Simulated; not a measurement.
# HfGe6Ag6, r2SCAN: a self-consistent calculation at fixed positions

Program: an electronic-structure code (development build), plane waves with its own PAW datasets. The cell is a crystal's, with a point defect. It was generated, and needn't be a real material.

## Input

Lengths are in Å, energies in eV and positions fractional. Keys for the starting density, mixing and convergence are left out.

```yaml
crystal:
  lattice:
    - [2.731274, 4.726273, 0.00154]
    - [-2.76203, 4.74403, -0.009933]
    - [0.018387, -0.007765, 8.8077]
  atoms:
    - { symbol: Hf, position: [0.003394, 0.988175, 0.998101] }
    - { symbol: Ge, position: [0.336667, 0.336497, 0.499122] }
    - { symbol: Ge, position: [0.670053, 0.655772, 0.501906] }
    - { symbol: Ge, position: [0.330297, 0.333422, 0.996317] }
    - { symbol: Ge, position: [0.669703, 0.654009, 0.99475] }
    - { symbol: Ge, position: [0.999594, 0.998475, 0.349752] }
    - { symbol: Ag, position: [0.004016, 0.002915, 0.65046] }
    - { symbol: Ag, position: [0.487015, 0.497704, 0.247133] }
    - { symbol: Ge, position: [0.504402, 0.002716, 0.243922] }
    - { symbol: Ag, position: [0.004327, 0.489201, 0.248183] }
    - { symbol: Ag, position: [0.998517, 0.498562, 0.756992] }
    - { symbol: Ag, position: [0.499158, 0.006879, 0.75038] }
    - { symbol: Ag, position: [0.492093, 0.508721, 0.749536] }
kpoints:
  mp_grid: { grid: [4, 4, 2], shift: [0.5, 0.5, 0.0] }
magnetization:
  spin_polarized: false
scf:
  occupations: { method: fermi_dirac }
  lower_state_search: "off"
hamiltonian:
  pseudopotentials: { kind: paw }
  xc: r2scan
basis:
  ecutwfc: 500
```

## Result

- Free energy: -87170.1020 eV per cell, -6705.3925 eV per atom (its zero depends on the PAW datasets)
- Energy extrapolated to zero smearing: -87170.0302 eV per cell
- Valence electrons: 224
- k-points at the start of the run: 16
- Spin: not polarised

Electrons near each atom are the smooth valence density's integral over a sphere (radii in Å: Hf 1.40, Ge 1.40, Ag 1.40). The spheres may overlap, only waves up to 11 Å⁻¹ are summed, and the values aren't ionic charges.

| Atom | Electrons |
|---|---|
| Hf 1 | 23.70 |
| Ge 2 | 12.89 |
| Ge 3 | 12.85 |
| Ge 4 | 13.10 |
| Ge 5 | 13.06 |
| Ge 6 | 12.77 |
| Ag 7 | 18.12 |
| Ag 8 | 18.30 |
| Ge 9 | 12.98 |
| Ag 10 | 18.28 |
| Ag 11 | 18.32 |
| Ag 12 | 18.29 |
| Ag 13 | 18.34 |

Long-wave Fourier components of the smooth valence density, as its integral over the cell times exp(-iG·r), in electrons:

| h k l | d, Å | Re | Im |
|---|---|---|---|
| 0 0 1 | 8.808 | 8.02 | 9.77 |
| 0 1 0 | 4.765 | -11.9 | -0.84 |
| 1 0 0 | 4.738 | -1.47 | -2.72 |
| 1 1 0 | 4.735 | -0.67 | 1.74 |
| 0 0 2 | 4.404 | -30.4 | -2.60 |
| 0 1 -1 | 4.199 | 5.88 | -5.57 |
| 0 1 1 | 4.183 | 3.01 | 8.39 |
| 1 0 1 | 4.178 | 4.95 | -1.34 |
| 1 1 -1 | 4.174 | 1.43 | 1.77 |
| 1 0 -1 | 4.168 | 6.10 | 0.38 |
| 1 1 1 | 4.168 | 5.50 | 0.29 |
| 0 1 -2 | 3.241 | 19.1 | 6.16 |
| 1 0 2 | 3.230 | 14.0 | 0.67 |
| 1 1 -2 | 3.228 | 15.8 | 3.16 |

This state isn't known to be the ground state.
